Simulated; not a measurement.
# Li8Br4Cl4, r2SCAN: a self-consistent calculation at fixed positions

Program: an electronic-structure code (development build), plane waves with its own PAW datasets. The cell is a known structure type with other elements put in, at an estimated volume, with no exact symmetry. It was generated, and needn't be a real material.

## Input

Lengths are in Å, energies in eV and positions fractional. Keys for the starting density, mixing and convergence are left out.

```yaml
crystal:
  lattice:
    - [7.27566552, -0.0997124, -0.07428427]
    - [-0.11609332, 7.87807732, 0.07175772]
    - [-0.07970325, 0.06611922, 7.31035835]
  atoms:
    - { symbol: Li, position: [0.356656, 0.366513, 0.043166] }
    - { symbol: Li, position: [0.175824, 0.117346, 0.615084] }
    - { symbol: Li, position: [0.121038, 0.646289, 0.558319] }
    - { symbol: Li, position: [0.320227, 0.880501, 0.11021] }
    - { symbol: Li, position: [0.86454, 0.180164, 0.967934] }
    - { symbol: Li, position: [0.689452, 0.387569, 0.400709] }
    - { symbol: Li, position: [0.632706, 0.864031, 0.469893] }
    - { symbol: Li, position: [0.793045, 0.587038, 0.884342] }
    - { symbol: Br, position: [0.193925, 0.641709, 0.908653] }
    - { symbol: Br, position: [0.261771, 0.376886, 0.381815] }
    - { symbol: Br, position: [0.735007, 0.895939, 0.087728] }
    - { symbol: Br, position: [0.784799, 0.127449, 0.581409] }
    - { symbol: Cl, position: [0.203379, 0.116907, 0.933646] }
    - { symbol: Cl, position: [0.292164, 0.872797, 0.433855] }
    - { symbol: Cl, position: [0.706688, 0.376857, 0.064422] }
    - { symbol: Cl, position: [0.774763, 0.60947, 0.569108] }
kpoints:
  mp_grid: { grid: [3, 3, 3], shift: [0.5, 0.0, 0.0] }
magnetization:
  spin_polarized: false
scf:
  occupations: { method: fermi_dirac }
  lower_state_search: "off"
hamiltonian:
  pseudopotentials: { kind: paw }
  xc: r2scan
basis:
  ecutwfc: 500
```

## Result

- Free energy: -17175.6589 eV per cell, -1073.4787 eV per atom (its zero depends on the PAW datasets)
- Energy extrapolated to zero smearing: -17175.6589 eV per cell
- Valence electrons: 80
- k-points at the start of the run: 14
- Spin: not polarised

Electrons near each atom are the smooth valence density's integral over a sphere (radii in Å: Li 1.40, Br 1.40, Cl 1.28). The spheres may overlap, only waves up to 11 Å⁻¹ are summed, and the values aren't ionic charges.

| Atom | Electrons |
|---|---|
| Li 1 | 2.61 |
| Li 2 | 2.55 |
| Li 3 | 2.62 |
| Li 4 | 2.60 |
| Li 5 | 2.86 |
| Li 6 | 2.72 |
| Li 7 | 2.63 |
| Li 8 | 2.77 |
| Br 9 | 6.13 |
| Br 10 | 6.11 |
| Br 11 | 6.10 |
| Br 12 | 6.13 |
| Cl 13 | 6.27 |
| Cl 14 | 6.27 |
| Cl 15 | 6.32 |
| Cl 16 | 6.29 |

Long-wave Fourier components of the smooth valence density, as its integral over the cell times exp(-iG·r), in electrons:

| h k l | d, Å | Re | Im |
|---|---|---|---|
| 0 1 0 | 7.875 | -0.18 | -0.86 |
| 0 0 1 | 7.308 | 0.56 | -0.38 |
| 1 0 0 | 7.272 | 1.92 | 0.68 |
| 1 -1 0 | 5.419 | -1.88 | -3.06 |
| 0 1 1 | 5.405 | -0.96 | -4.52 |
| 0 1 -1 | 5.310 | 1.29 | -4.13 |
| 1 1 0 | 5.269 | 1.56 | -4.28 |
| 1 0 -1 | 5.209 | 1.80 | -8.69 |
| 1 0 1 | 5.102 | -0.20 | 7.31 |
| 1 -1 -1 | 4.412 | 0.46 | -1.02 |
| 1 -1 1 | 4.297 | 4.41 | -0.91 |
| 1 1 -1 | 4.280 | 1.16 | 1.50 |
| 1 1 1 | 4.268 | 4.60 | 1.05 |
| 0 2 0 | 3.937 | 0.87 | 0.74 |

This state isn't known to be the ground state.
